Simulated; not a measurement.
# S2TaCr, PBE: a self-consistent calculation at fixed positions

Program: an electronic-structure code (development build), plane waves with its own PAW datasets. The cell is a known structure type with other elements put in, then strained and with its atoms displaced. It was generated, and needn't be a real material.

## Input

Lengths are in Å, energies in eV and positions fractional. Keys for the starting density, mixing and convergence are left out.

```yaml
crystal:
  lattice:
    - [3.415683, -0.009032, 0.085239]
    - [-1.715663, 2.780908, 0.033041]
    - [0.171388, -1.680607, 6.535789]
  atoms:
    - { symbol: S, position: [0.280963, 0.531595, 0.836162] }
    - { symbol: S, position: [0.71845, 0.438354, 0.174325] }
    - { symbol: Ta, position: [0.513092, 0.023431, 0.511499] }
    - { symbol: Cr, position: [0.007281, 0.002703, 0.00391] }
kpoints:
  mp_grid: { grid: [6, 7, 3], shift: [0.0, 0.0, 0.0] }
magnetization:
  spin_polarized: false
scf:
  occupations: { method: fermi_dirac, width: 0.0176 }
  lower_state_search: "off"
hamiltonian:
  pseudopotentials: { kind: paw }
  xc: pbe
basis:
  ecutwfc: 420
```

## Result

- Free energy: -15112.5284 eV per cell, -3778.1321 eV per atom (its zero depends on the PAW datasets)
- Energy extrapolated to zero smearing: -15112.5240 eV per cell
- Valence electrons: 39
- k-points at the start of the run: 64
- Spin: not polarised

Electrons near each atom are the smooth valence density's integral over a sphere (radii in Å: S 1.32, Ta 1.40, Cr 1.40). The spheres may overlap, only waves up to 11 Å⁻¹ are summed, and the values aren't ionic charges.

| Atom | Electrons |
|---|---|
| S 1 | 5.81 |
| S 2 | 5.73 |
| Ta 3 | 10.81 |
| Cr 4 | 14.55 |

Long-wave Fourier components of the smooth valence density, as its integral over the cell times exp(-iG·r), in electrons:

| h k l | d, Å | Re | Im |
|---|---|---|---|
| 0 0 1 | 6.573 | 6.62 | 0.32 |
| 0 0 2 | 3.287 | 14.1 | -1.34 |
| 1 0 0 | 2.896 | 2.17 | 0.07 |
| 1 -1 0 | 2.878 | 2.67 | -0.63 |
| 1 -1 1 | 2.808 | 10.7 | 0.04 |
| 1 0 -1 | 2.728 | 10.4 | -0.40 |
| 0 1 -1 | 2.727 | 2.31 | 0.36 |
| 0 1 0 | 2.708 | 10.2 | -1.42 |
| 1 0 1 | 2.578 | 16.5 | -1.51 |
| 1 -1 -1 | 2.494 | 16.1 | 0.49 |
| 0 1 -2 | 2.364 | 14.6 | 0.60 |
| 1 -1 2 | 2.362 | 0.69 | 0.17 |
| 0 1 1 | 2.328 | 1.19 | 0.52 |
| 1 0 -2 | 2.260 | 1.22 | -0.39 |

This state isn't known to be the ground state.
